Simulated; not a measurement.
# C8Pd5, a composed functional: a self-consistent calculation at fixed positions

Program: an electronic-structure code (development build), plane waves with its own PAW datasets. The cell is a stack of two films. It was generated, and needn't be a real material.

## Input

Lengths are in Å, energies in eV and positions fractional. Keys for the starting density, mixing and convergence are left out.

```yaml
crystal:
  lattice:
    - [3.877403, -0.043852, 0.115813]
    - [0.242995, 2.409339, -0.026638]
    - [0.416951, -0.204709, 13.955139]
  atoms:
    - { symbol: C, position: [0.980655, 0.359258, 0.037294] }
    - { symbol: C, position: [0.734633, 0.935857, 0.12601] }
    - { symbol: C, position: [0.534704, 0.510454, 0.220539] }
    - { symbol: C, position: [0.307779, 0.180201, 0.316441] }
    - { symbol: C, position: [0.42726, 0.613715, 0.053117] }
    - { symbol: C, position: [0.218076, 0.201484, 0.150781] }
    - { symbol: C, position: [0.937555, 0.824332, 0.227914] }
    - { symbol: C, position: [0.742423, 0.410863, 0.335408] }
    - { symbol: Pd, position: [0.890467, 0.93688, 0.442059] }
    - { symbol: Pd, position: [0.407135, 0.415099, 0.549084] }
    - { symbol: Pd, position: [0.882866, 0.980984, 0.670536] }
    - { symbol: Pd, position: [0.394415, 0.360984, 0.787617] }
    - { symbol: Pd, position: [0.879749, 0.929034, 0.905796] }
kpoints:
  mp_grid: { grid: [5, 7, 2], shift: [0.5, 0.0, 0.5] }
magnetization:
  spin_polarized: false
scf:
  occupations: { method: gaussian, width: 0.0171 }
  lower_state_search: "off"
hamiltonian:
  pseudopotentials: { kind: paw }
  xc: { exchange: slater, correlation: pbe }
basis:
  ecutwfc: 420
```

## Result

- Free energy: -35838.3738 eV per cell, -2756.7980 eV per atom (its zero depends on the PAW datasets)
- Energy extrapolated to zero smearing: -35838.3725 eV per cell
- Valence electrons: 122
- k-points at the start of the run: 35
- Spin: not polarised

Electrons near each atom are the smooth valence density's integral over a sphere (radii in Å: C 1.06, Pd 1.40). The spheres may overlap, only waves up to 11 Å⁻¹ are summed, and the values aren't ionic charges.

| Atom | Electrons |
|---|---|
| C 1 | 3.52 |
| C 2 | 3.84 |
| C 3 | 3.82 |
| C 4 | 3.41 |
| C 5 | 3.44 |
| C 6 | 3.72 |
| C 7 | 3.78 |
| C 8 | 3.71 |
| Pd 9 | 17.87 |
| Pd 10 | 17.51 |
| Pd 11 | 17.43 |
| Pd 12 | 17.44 |
| Pd 13 | 17.46 |

Long-wave Fourier components of the smooth valence density, as its integral over the cell times exp(-iG·r), in electrons:

| h k l | d, Å | Re | Im |
|---|---|---|---|
| 0 0 1 | 13.932 | -12.8 | 18.9 |
| 0 0 2 | 6.966 | 2.35 | 3.13 |
| 0 0 3 | 4.644 | -11.6 | -0.43 |
| 1 0 0 | 3.857 | 7.63 | 12.1 |
| 1 0 1 | 3.778 | 3.93 | -2.30 |
| 1 0 -1 | 3.659 | 1.34 | 2.09 |
| 0 0 4 | 3.483 | -1.34 | 6.49 |
| 1 0 2 | 3.466 | -0.22 | 13.4 |
| 1 0 -2 | 3.289 | 13.6 | -3.08 |
| 1 0 3 | 3.062 | 13.3 | 10.2 |
| 1 0 -3 | 2.880 | 14.9 | 11.6 |
| 0 0 5 | 2.787 | -5.16 | -2.47 |
| 1 0 4 | 2.669 | -43.4 | 22.6 |
| 1 0 -4 | 2.509 | 13.4 | -46.2 |

This state isn't known to be the ground state.
